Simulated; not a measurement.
# Mo3GdHg2, PBE: a self-consistent calculation at fixed positions

Program: an electronic-structure code (development build), plane waves with its own PAW datasets. The cell is a known structure type with other elements put in, then strained and with its atoms displaced. It was generated, and needn't be a real material.

## Input

Lengths are in Å, energies in eV and positions fractional. Keys for the starting density, mixing and convergence are left out.

```yaml
crystal:
  lattice:
    - [4.581141, 0.060752, 0.032737]
    - [-2.237958, 3.981957, -0.054971]
    - [0.051939, -0.070721, 7.362915]
  atoms:
    - { symbol: Mo, position: [0.252899, 0.615527, 0.599322] }
    - { symbol: Mo, position: [0.729319, 0.317967, 0.336614] }
    - { symbol: Mo, position: [0.034405, 0.04738, 0.498302] }
    - { symbol: Gd, position: [0.017448, 0.969247, 0.018948] }
    - { symbol: Hg, position: [0.358864, 0.678303, 0.215145] }
    - { symbol: Hg, position: [0.64624, 0.406898, 0.705103] }
kpoints:
  mp_grid: { grid: [5, 5, 3], shift: [0.5, 0.0, 0.5] }
magnetization:
  spin_polarized: false
scf:
  occupations: { method: fermi_dirac }
  lower_state_search: "off"
hamiltonian:
  pseudopotentials: { kind: paw }
  xc: pbe
basis:
  ecutwfc: 420
```

## Result

- Free energy: -51816.2545 eV per cell, -8636.0424 eV per atom (its zero depends on the PAW datasets)
- Energy extrapolated to zero smearing: -51815.7348 eV per cell
- Valence electrons: 100
- k-points at the start of the run: 38
- Spin: not polarised

Electrons near each atom are the smooth valence density's integral over a sphere (radii in Å: Mo 1.40, Gd 1.40, Hg 1.40). The spheres may overlap, only waves up to 11 Å⁻¹ are summed, and the values aren't ionic charges.

| Atom | Electrons |
|---|---|
| Mo 1 | 12.82 |
| Mo 2 | 12.59 |
| Mo 3 | 12.73 |
| Gd 4 | 15.78 |
| Hg 5 | 18.85 |
| Hg 6 | 18.89 |

Long-wave Fourier components of the smooth valence density, as its integral over the cell times exp(-iG·r), in electrons:

| h k l | d, Å | Re | Im |
|---|---|---|---|
| 0 0 1 | 7.361 | -14.3 | -5.76 |
| 1 0 0 | 4.023 | 2.30 | -3.33 |
| 0 1 0 | 4.011 | -8.67 | 2.34 |
| 1 -1 0 | 3.932 | 1.91 | -2.05 |
| 0 0 2 | 3.681 | -5.44 | -17.2 |
| 0 1 -1 | 3.551 | 2.66 | 17.0 |
| 1 0 1 | 3.535 | -4.66 | -2.28 |
| 1 0 -1 | 3.526 | 12.8 | -2.00 |
| 1 -1 1 | 3.501 | 26.9 | 7.66 |
| 0 1 1 | 3.493 | 21.9 | 1.69 |
| 1 -1 -1 | 3.437 | -8.02 | -8.90 |
| 0 1 -2 | 2.739 | 16.6 | -7.40 |
| 1 0 2 | 2.720 | 16.9 | -3.64 |
| 1 -1 2 | 2.717 | 26.5 | 0.07 |

This state isn't known to be the ground state.
